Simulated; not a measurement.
# La2GeMgO6, a composed functional: a self-consistent calculation at fixed positions

Program: an electronic-structure code (development build), plane waves with its own PAW datasets. The cell is strained, with displaced atoms. It was generated, and needn't be a real material.

## Input

Lengths are in Å, energies in eV and positions fractional. Keys for the starting density, mixing and convergence are left out.

```yaml
crystal:
  lattice:
    - [2.856027, 1.495247, 4.26301]
    - [-2.779161, 1.643513, 4.162226]
    - [0.166835, -3.300178, 4.27043]
  atoms:
    - { symbol: La, position: [0.769849, 0.735454, 0.750117] }
    - { symbol: Ge, position: [0.492382, 0.507365, 0.529638] }
    - { symbol: Mg, position: [0.006566, 0.011662, 0.997048] }
    - { symbol: O, position: [0.693266, 0.275097, 0.79803] }
    - { symbol: O, position: [0.787749, 0.7121, 0.228745] }
    - { symbol: O, position: [0.246736, 0.780363, 0.683039] }
    - { symbol: O, position: [0.186107, 0.28496, 0.753917] }
    - { symbol: O, position: [0.745956, 0.206255, 0.319989] }
    - { symbol: O, position: [0.29348, 0.743571, 0.204551] }
    - { symbol: La, position: [0.213423, 0.262438, 0.262971] }
kpoints:
  mp_grid: { grid: [4, 4, 4], shift: [0.5, 0.0, 0.5] }
magnetization:
  spin_polarized: false
scf:
  occupations: { method: fermi_dirac }
  lower_state_search: "off"
hamiltonian:
  pseudopotentials: { kind: paw }
  xc: { exchange: r2scan, correlation: pbe }
basis:
  ecutwfc: 500
```

## Result

- Free energy: -22182.8139 eV per cell, -2218.2814 eV per atom (its zero depends on the PAW datasets)
- Energy extrapolated to zero smearing: -22182.8139 eV per cell
- Valence electrons: 82
- k-points at the start of the run: 32
- Spin: not polarised

Electrons near each atom are the smooth valence density's integral over a sphere (radii in Å: La 1.40, Ge 1.40, Mg 1.40, O 0.95). The spheres may overlap, only waves up to 11 Å⁻¹ are summed, and the values aren't ionic charges.

| Atom | Electrons |
|---|---|
| La 1 | 8.17 |
| Ge 2 | 14.54 |
| Mg 3 | 10.54 |
| O 4 | 5.80 |
| O 5 | 5.79 |
| O 6 | 5.94 |
| O 7 | 5.84 |
| O 8 | 5.79 |
| O 9 | 5.76 |
| La 10 | 8.13 |

Long-wave Fourier components of the smooth valence density, as its integral over the cell times exp(-iG·r), in electrons:

| h k l | d, Å | Re | Im |
|---|---|---|---|
| 0 0 1 | 4.577 | -3.93 | 2.25 |
| 0 1 0 | 4.571 | -5.27 | 0.07 |
| 1 0 0 | 4.489 | -0.69 | -0.62 |
| 1 1 1 | 4.229 | -4.55 | 1.01 |
| 1 0 1 | 4.005 | 16.2 | -0.67 |
| 1 1 0 | 3.817 | 17.1 | -2.01 |
| 0 1 1 | 3.775 | 16.3 | -2.81 |
| 0 1 -1 | 2.875 | 12.9 | 2.24 |
| 1 -1 0 | 2.813 | 13.8 | 1.31 |
| 1 0 -1 | 2.748 | 13.5 | 2.18 |
| 1 1 2 | 2.685 | 15.2 | -2.31 |
| 2 1 1 | 2.664 | 14.0 | -3.04 |
| 1 2 1 | 2.624 | 13.2 | -5.77 |
| 1 -1 1 | 2.466 | 1.49 | 0.60 |

This state isn't known to be the ground state.
